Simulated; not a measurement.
# Ho2Cu2As4, a composed functional: a self-consistent calculation at fixed positions

Program: an electronic-structure code (development build), plane waves with its own PAW datasets. The cell matches entry 1536168 of the Crystallography Open Database, at 1.013 times its volume per atom.

## Input

Lengths are in Å, energies in eV and positions fractional. Keys for the starting density, mixing and convergence are left out.

```yaml
crystal:
  lattice:
    - [3.884748, 0.0, 0.0]
    - [0.0, 3.884748, 0.0]
    - [0.0, 0.0, 9.84645]
  atoms:
    - { symbol: Ho, position: [0.25, 0.25, 0.23713] }
    - { symbol: Ho, position: [0.75, 0.75, 0.76287] }
    - { symbol: Cu, position: [0.75, 0.25, 0.5] }
    - { symbol: Cu, position: [0.25, 0.75, 0.5] }
    - { symbol: As, position: [0.75, 0.25, 0.0] }
    - { symbol: As, position: [0.25, 0.75, 0.0] }
    - { symbol: As, position: [0.75, 0.75, 0.33768] }
    - { symbol: As, position: [0.25, 0.25, 0.66232] }
kpoints:
  mp_grid: { grid: [5, 5, 2], shift: [0.0, 0.0, 0.0] }
magnetization:
  spin_polarized: false
scf:
  occupations: { method: cold, width: 0.162 }
  lower_state_search: "off"
hamiltonian:
  pseudopotentials: { kind: paw }
  xc: { exchange: { slater: 0.49, pbe: 0.51 }, correlation: pbe }
basis:
  ecutwfc: 420
```

## Result

- Free energy: -54690.5230 eV per cell, -6836.3154 eV per atom (its zero depends on the PAW datasets)
- Energy extrapolated to zero smearing: -54690.4892 eV per cell
- Valence electrons: 140
- k-points at the start of the run: 12
- Spin: not polarised

Electrons near each atom are the smooth valence density's integral over a sphere (radii in Å: Ho 1.40, Cu 1.40, As 1.40). The spheres may overlap, only waves up to 11 Å⁻¹ are summed, and the values aren't ionic charges.

| Atom | Electrons |
|---|---|
| Ho 1 | 18.99 |
| Ho 2 | 18.99 |
| Cu 3 | 18.66 |
| Cu 4 | 18.66 |
| As 5 | 14.01 |
| As 6 | 14.01 |
| As 7 | 14.25 |
| As 8 | 14.25 |

Long-wave Fourier components of the smooth valence density, as its integral over the cell times exp(-iG·r), in electrons:

| h k l | d, Å | Re | Im |
|---|---|---|---|
| 0 0 1 | 9.847 | -20.0 | 0.00 |
| 0 0 2 | 4.923 | 13.5 | 0.00 |
| 0 1 1 | 3.614 | -11.1 | 0.00 |
| 0 1 -1 | 3.614 | 11.1 | 0.00 |
| 1 0 1 | 3.614 | -11.1 | 0.00 |
| 1 0 -1 | 3.614 | 11.1 | 0.00 |
| 0 0 3 | 3.282 | 5.13 | 0.00 |
| 0 1 2 | 3.050 | -22.5 | 0.00 |
| 0 1 -2 | 3.050 | 22.5 | 0.00 |
| 1 0 2 | 3.050 | -22.5 | 0.00 |
| 1 0 -2 | 3.050 | 22.5 | 0.00 |
| 1 1 0 | 2.747 | 2.49 | 0.00 |
| 1 -1 0 | 2.747 | -2.49 | 0.00 |
| 1 1 1 | 2.646 | -1.35 | 0.00 |

This state isn't known to be the ground state.
